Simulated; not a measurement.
# Tl4Zr2S6, PBE with spin-orbit coupling: a self-consistent calculation at fixed positions

Program: an electronic-structure code (development build), plane waves with its own PAW datasets. The cell is strained, with displaced atoms. It was generated, and needn't be a real material.

## Input

Lengths are in Å, energies in eV and positions fractional. Keys for the starting density, mixing and convergence are left out.

```yaml
crystal:
  lattice:
    - [7.948656, -0.014307, -0.111419]
    - [-0.006805, 3.759046, -0.055153]
    - [-1.485906, -0.146825, 10.04424]
  atoms:
    - { symbol: Tl, position: [0.070666, 0.251812, 0.651801] }
    - { symbol: Tl, position: [0.943157, 0.754198, 0.352906] }
    - { symbol: Tl, position: [0.761365, 0.219685, 0.01779] }
    - { symbol: Tl, position: [0.221174, 0.770607, 0.001438] }
    - { symbol: Zr, position: [0.390632, 0.201604, 0.338291] }
    - { symbol: Zr, position: [0.606528, 0.752757, 0.66016] }
    - { symbol: S, position: [0.129756, 0.255587, 0.205925] }
    - { symbol: S, position: [0.837864, 0.759795, 0.80775] }
    - { symbol: S, position: [0.443918, 0.254256, 0.789629] }
    - { symbol: S, position: [0.544773, 0.7476, 0.218947] }
    - { symbol: S, position: [0.677773, 0.325777, 0.507668] }
    - { symbol: S, position: [0.307868, 0.764291, 0.465708] }
kpoints:
  mp_grid: { grid: [3, 5, 2], shift: [0.0, 0.5, 0.0] }
magnetization:
  noncollinear: true
  spin_orbit: true
scf:
  occupations: { method: fermi_dirac }
hamiltonian:
  pseudopotentials: { kind: paw_fr }
  xc: pbe
basis:
  ecutwfc: 420
```

## Result

- Free energy: -59711.3397 eV per cell, -4975.9450 eV per atom (its zero depends on the PAW datasets)
- Energy extrapolated to zero smearing: -59711.3378 eV per cell
- Valence electrons: 112
- k-points at the start of the run: 16
- Spin: spinor wavefunctions, with every site's spin moment under 0.01 μB

Electrons near each atom are the smooth valence density's integral over a sphere (radii in Å: Tl 1.40, Zr 1.40, S 1.32). The spheres may overlap, only waves up to 11 Å⁻¹ are summed, and the values aren't ionic charges.

| Atom | Electrons |
|---|---|
| Tl 1 | 11.15 |
| Tl 2 | 11.20 |
| Tl 3 | 11.17 |
| Tl 4 | 11.18 |
| Zr 5 | 10.31 |
| Zr 6 | 10.25 |
| S 7 | 5.44 |
| S 8 | 5.51 |
| S 9 | 5.24 |
| S 10 | 5.30 |
| S 11 | 5.48 |
| S 12 | 5.56 |

Long-wave Fourier components of the smooth valence density, as the integral over the cell of the density times exp(-iG·r), in electrons:

| h k l | d, Å | Re | Im |
|---|---|---|---|
| 0 0 1 | 10.019 | -6.95 | -2.46 |
| 1 0 0 | 7.847 | -0.21 | -0.80 |
| 1 0 -1 | 6.723 | 11.2 | 1.69 |
| 1 0 1 | 5.747 | -5.33 | 0.21 |
| 0 0 2 | 5.010 | -0.95 | 0.28 |
| 1 0 -2 | 4.568 | -0.77 | 1.25 |
| 1 0 2 | 3.945 | 5.70 | 0.30 |
| 2 0 0 | 3.923 | -2.56 | -3.22 |
| 2 0 -1 | 3.870 | -31.7 | 0.26 |
| 0 1 0 | 3.758 | 3.77 | 0.81 |
| 0 1 -1 | 3.553 | 0.81 | 1.58 |
| 0 1 1 | 3.485 | 4.26 | -2.49 |
| 2 0 1 | 3.469 | -6.84 | -1.20 |
| 1 -1 0 | 3.400 | -0.01 | -2.30 |

This state isn't known to be the ground state.
